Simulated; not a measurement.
# ReLuBa2O6, LDA: a self-consistent calculation at fixed positions

Program: an electronic-structure code (development build), plane waves with its own PAW datasets. The cell is a known structure type with other elements put in, at an estimated volume. It was generated, and needn't be a real material.

## Input

Lengths are in Å, energies in eV and positions fractional. Keys for the starting density, mixing and convergence are left out.

```yaml
crystal:
  lattice:
    - [0.0, 4.18273673, 4.18273673]
    - [4.18273673, 0.0, 4.18273673]
    - [4.18273673, 4.18273673, 0.0]
  atoms:
    - { symbol: Re, position: [0.0, 0.0, 0.0], spin: 2.0 }
    - { symbol: Lu, position: [0.5, 0.5, 0.5] }
    - { symbol: Ba, position: [0.25, 0.25, 0.25] }
    - { symbol: Ba, position: [0.75, 0.75, 0.75] }
    - { symbol: O, position: [0.762985713, 0.237014287, 0.237014287] }
    - { symbol: O, position: [0.237014287, 0.762985713, 0.762985713] }
    - { symbol: O, position: [0.237014287, 0.762985713, 0.237014287] }
    - { symbol: O, position: [0.762985713, 0.237014287, 0.762985713] }
    - { symbol: O, position: [0.237014287, 0.237014287, 0.762985713] }
    - { symbol: O, position: [0.762985713, 0.762985713, 0.237014287] }
kpoints:
  mp_grid: { grid: [4, 4, 4], shift: [0.0, 0.0, 0.0] }
magnetization:
  spin_polarized: true
scf:
  occupations: { method: gaussian, width: 0.0104 }
hamiltonian:
  pseudopotentials: { kind: paw }
  xc: lda
basis:
  ecutwfc: 420
```

## Result

- Free energy: -40003.9193 eV per cell, -4000.3919 eV per atom (its zero depends on the PAW datasets)
- Energy extrapolated to zero smearing: -40003.9188 eV per cell
- Valence electrons: 96
- k-points at the start of the run: 8
- Spin: collinear
- Total spin moment of the cell: about 0.1 μB

Electrons near each atom are the smooth valence density's integral over a sphere (radii in Å: Re 1.40, Lu 1.40, Ba 1.40, O 0.95). The spheres may overlap, only waves up to 11 Å⁻¹ are summed, and the values aren't ionic charges. The spin moments are the program's own, from other spheres that don't overlap.

| Atom | Electrons | Spin moment, μB |
|---|---|---|
| Re 1 | 14.27 | 0.05 |
| Lu 2 | 23.29 | 0.00 |
| Ba 3 | 7.35 | 0.00 |
| Ba 4 | 7.35 | 0.00 |
| O 5 | 5.67 | 0.00 |
| O 6 | 5.67 | 0.00 |
| O 7 | 5.67 | 0.00 |
| O 8 | 5.67 | 0.00 |
| O 9 | 5.67 | 0.00 |
| O 10 | 5.67 | 0.00 |

Long-wave Fourier components of the smooth valence density, as its integral over the cell times exp(-iG·r), in electrons:

| h k l | d, Å | Re | Im |
|---|---|---|---|
| 0 0 1 | 4.830 | -7.02 | 0.00 |
| 0 1 0 | 4.830 | -7.02 | 0.00 |
| 1 0 0 | 4.830 | -7.02 | 0.00 |
| 1 1 1 | 4.830 | -7.02 | 0.00 |
| 0 1 1 | 4.183 | 30.3 | 0.00 |
| 1 0 1 | 4.183 | 30.3 | 0.00 |
| 1 1 0 | 4.183 | 30.3 | 0.00 |
| 0 1 -1 | 2.958 | 23.0 | 0.00 |
| 1 0 -1 | 2.958 | 23.0 | 0.00 |
| 1 1 2 | 2.958 | 23.0 | 0.00 |
| 1 2 1 | 2.958 | 23.0 | 0.00 |
| 1 -1 0 | 2.958 | 23.0 | 0.00 |
| 2 1 1 | 2.958 | 23.0 | 0.00 |
| 0 1 2 | 2.522 | -9.46 | 0.00 |

This state isn't known to be the ground state.
